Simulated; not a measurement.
# NiCl2, r2SCAN0: a self-consistent calculation at fixed positions

Program: an electronic-structure code (development build), plane waves with its own PAW datasets. The cell is a known structure type with other elements put in, at an estimated volume. It was generated, and needn't be a real material.

## Input

Lengths are in Å, energies in eV and positions fractional. Keys for the starting density, mixing and convergence are left out.

```yaml
crystal:
  lattice:
    - [3.508545, 0.0, 0.0]
    - [-1.754272, 3.038491, 0.0]
    - [-1.754272, 1.012827, 5.713931]
  atoms:
    - { symbol: Ni, position: [0.0, 0.0, 0.0], spin: 2.0 }
    - { symbol: Cl, position: [0.58913, 0.41087, 0.7674] }
    - { symbol: Cl, position: [0.41087, 0.58913, 0.2326] }
kpoints:
  mp_grid: { grid: [4, 4, 2], shift: [0, 0, 0] }
magnetization:
  spin_polarized: true
scf:
  occupations: { method: fermi_dirac }
hamiltonian:
  pseudopotentials: { kind: paw }
  xc: r2scan0
basis:
  ecutwfc: 500
```

## Result

The hybrid ran on the mesh above. Its free energy and density were then corrected to a 6×6×3 mesh, by adding the change that an r2SCAN run showed between the two meshes.

- Free energy: -8013.5053 eV per cell, -2671.1684 eV per atom (its zero depends on the PAW datasets)
- Valence electrons: 32
- k-points at the start of the run: 14
- Spin: collinear
- Total spin moment of the cell: about 2.0 μB

Electrons near each atom are the smooth valence density's integral over a sphere (radii in Å: Ni 1.38, Cl 1.28). The spheres may overlap, only waves up to 11 Å⁻¹ are summed, and the values aren't ionic charges. The spin moments are the program's own, from other spheres that don't overlap.

| Atom | Electrons | Spin moment, μB |
|---|---|---|
| Ni 1 | 17.18 | 1.74 |
| Cl 2 | 6.31 | 0.12 |
| Cl 3 | 6.31 | 0.12 |

Long-wave Fourier components of the smooth valence density, as its integral over the cell times exp(-iG·r), in electrons:

| h k l | d, Å | Re | Im |
|---|---|---|---|
| 0 0 1 | 5.714 | 17.5 | 0.00 |
| 0 1 0 | 2.992 | 7.48 | 0.00 |
| 1 0 0 | 2.992 | 7.48 | 0.00 |
| 1 -1 -1 | 2.992 | 7.48 | 0.00 |
| 1 -1 0 | 2.864 | 15.9 | 0.00 |
| 0 1 1 | 2.864 | 15.9 | 0.00 |
| 1 0 -1 | 2.864 | 15.9 | 0.00 |
| 0 0 2 | 2.857 | 6.81 | 0.00 |
| 0 1 -1 | 2.479 | 8.96 | 0.00 |
| 1 0 1 | 2.479 | 8.96 | 0.00 |
| 1 -1 -2 | 2.479 | 8.96 | 0.00 |
| 0 1 2 | 2.274 | 15.4 | 0.00 |
| 1 -1 1 | 2.274 | 15.4 | 0.00 |
| 1 0 -2 | 2.274 | 15.4 | 0.00 |

This state isn't known to be the ground state.
